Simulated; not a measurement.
# Si2O6La2, PBE: a self-consistent calculation at fixed positions

Program: an electronic-structure code (development build), plane waves with its own PAW datasets. The cell is a known structure type with other elements put in, at an estimated volume. It was generated, and needn't be a real material.

## Input

Lengths are in Å, energies in eV and positions fractional. Keys for the starting density, mixing and convergence are left out.

```yaml
crystal:
  lattice:
    - [2.761522, 1.594368, 4.46156]
    - [-2.761522, 1.594368, 4.46156]
    - [0.0, -3.188726, 4.46156]
  atoms:
    - { symbol: Si, position: [0.0, 0.0, 0.0] }
    - { symbol: Si, position: [0.5, 0.5, 0.5] }
    - { symbol: O, position: [0.8048, 0.6952, 0.25] }
    - { symbol: O, position: [0.25, 0.8048, 0.6952] }
    - { symbol: O, position: [0.6952, 0.25, 0.8048] }
    - { symbol: O, position: [0.1952, 0.3048, 0.75] }
    - { symbol: O, position: [0.75, 0.1952, 0.3048] }
    - { symbol: O, position: [0.3048, 0.75, 0.1952] }
    - { symbol: La, position: [0.25, 0.25, 0.25] }
    - { symbol: La, position: [0.75, 0.75, 0.75] }
kpoints:
  mp_grid: { grid: [4, 4, 4], shift: [0.5, 0.5, 0.5] }
magnetization:
  spin_polarized: false
scf:
  occupations: { method: gaussian, width: 0.0654 }
  lower_state_search: "off"
hamiltonian:
  pseudopotentials: { kind: paw }
  xc: pbe
basis:
  ecutwfc: 420
```

## Result

- Free energy: -17186.0060 eV per cell, -1718.6006 eV per atom (its zero depends on the PAW datasets)
- Energy extrapolated to zero smearing: -17186.0013 eV per cell
- Valence electrons: 66
- k-points at the start of the run: 10
- Spin: not polarised

Electrons near each atom are the smooth valence density's integral over a sphere (radii in Å: Si 1.40, O 0.95, La 1.40). The spheres may overlap, only waves up to 11 Å⁻¹ are summed, and the values aren't ionic charges.

| Atom | Electrons |
|---|---|
| Si 1 | 4.28 |
| Si 2 | 4.28 |
| O 3 | 5.73 |
| O 4 | 5.73 |
| O 5 | 5.73 |
| O 6 | 5.73 |
| O 7 | 5.73 |
| O 8 | 5.73 |
| La 9 | 8.24 |
| La 10 | 8.24 |

Long-wave Fourier components of the smooth valence density, as its integral over the cell times exp(-iG·r), in electrons:

| h k l | d, Å | Re | Im |
|---|---|---|---|
| 1 1 0 | 3.891 | 0.84 | 0.00 |
| 0 1 1 | 3.891 | 0.84 | 0.00 |
| 1 0 1 | 3.891 | 0.84 | 0.00 |
| 1 -1 0 | 2.761 | -1.02 | 0.00 |
| 0 1 -1 | 2.761 | -1.02 | 0.00 |
| 1 0 -1 | 2.761 | -1.02 | 0.00 |
| 1 2 1 | 2.742 | 0.84 | 0.00 |
| 2 1 1 | 2.742 | 0.84 | 0.00 |
| 1 1 2 | 2.742 | 0.84 | 0.00 |
| 1 2 0 | 2.348 | 9.71 | 0.00 |
| 0 2 1 | 2.348 | -9.71 | 0.00 |
| 2 0 1 | 2.348 | 9.71 | 0.00 |
| 2 1 0 | 2.348 | -9.71 | 0.00 |
| 0 1 2 | 2.348 | 9.71 | 0.00 |

This state isn't known to be the ground state.
